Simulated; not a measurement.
# Ir4V2, r2SCAN0: a self-consistent calculation at fixed positions

Program: an electronic-structure code (development build), plane waves with its own PAW datasets. The cell is a known structure type with other elements put in, at an estimated volume. It was generated, and needn't be a real material.

## Input

Lengths are in Å, energies in eV and positions fractional. Keys for the starting density, mixing and convergence are left out.

```yaml
crystal:
  lattice:
    - [-4.425163, 0.0, 0.0]
    - [0.0, 0.0, 4.544201]
    - [0.0, 4.006643, 2.2721]
  atoms:
    - { symbol: Ir, position: [0.5, 0.83, 0.34], spin: 1.0 }
    - { symbol: Ir, position: [0.5, 0.17, 0.66], spin: -1.0 }
    - { symbol: Ir, position: [0.0, 0.39, 0.34], spin: 1.0 }
    - { symbol: Ir, position: [0.0, 0.73, 0.66], spin: -1.0 }
    - { symbol: V, position: [0.0, 0.06, 0.0], spin: 2.0 }
    - { symbol: V, position: [0.5, 0.5, 0.0], spin: -2.0 }
kpoints:
  mp_grid: { grid: [4, 5, 5], shift: [0, 0, 0] }
magnetization:
  spin_polarized: true
scf:
  occupations: { method: fermi_dirac, width: 0.014 }
hamiltonian:
  pseudopotentials: { kind: paw }
  xc: r2scan0
basis:
  ecutwfc: 500
```

## Result

- Free energy: -53609.5727 eV per cell, -8934.9288 eV per atom (its zero depends on the PAW datasets)
- Energy extrapolated to zero smearing: -53609.5725 eV per cell
- Valence electrons: 94
- k-points at the start of the run: 39
- Spin: collinear
- Total spin moment of the cell: about 0.2 μB

Electrons near each atom are the smooth valence density's integral over a sphere (radii in Å: Ir 1.40, V 1.40). The spheres may overlap, only waves up to 11 Å⁻¹ are summed, and the values aren't ionic charges. The spin moments are the program's own, from other spheres that don't overlap.

| Atom | Electrons | Spin moment, μB |
|---|---|---|
| Ir 1 | 16.42 | 0.44 |
| Ir 2 | 16.42 | 0.35 |
| Ir 3 | 16.42 | -0.21 |
| Ir 4 | 16.42 | -0.31 |
| V 5 | 12.61 | 1.10 |
| V 6 | 12.61 | -1.12 |

Long-wave Fourier components of the smooth valence density, as its integral over the cell times exp(-iG·r), in electrons:

| h k l | d, Å | Re | Im |
|---|---|---|---|
| 0 0 1 | 4.007 | -6.86 | 0.00 |
| 0 1 0 | 3.953 | 0.14 | 0.75 |
| 0 1 1 | 3.953 | 0.14 | 0.75 |
| 1 1 0 | 2.948 | -2.43 | 0.46 |
| 1 -1 0 | 2.948 | -2.43 | -0.46 |
| 1 1 1 | 2.948 | -2.43 | 0.47 |
| 1 -1 -1 | 2.948 | -2.43 | -0.47 |
| 0 1 -1 | 2.303 | -1.45 | -7.61 |
| 0 1 2 | 2.303 | -1.45 | -7.61 |
| 0 2 1 | 2.272 | 35.5 | -14.1 |
| 2 0 0 | 2.213 | 39.6 | 0.00 |
| 1 1 -1 | 2.043 | 33.6 | -6.42 |
| 1 -1 1 | 2.043 | 33.6 | 6.42 |
| 1 1 2 | 2.043 | 33.6 | -6.42 |

This state isn't known to be the ground state.
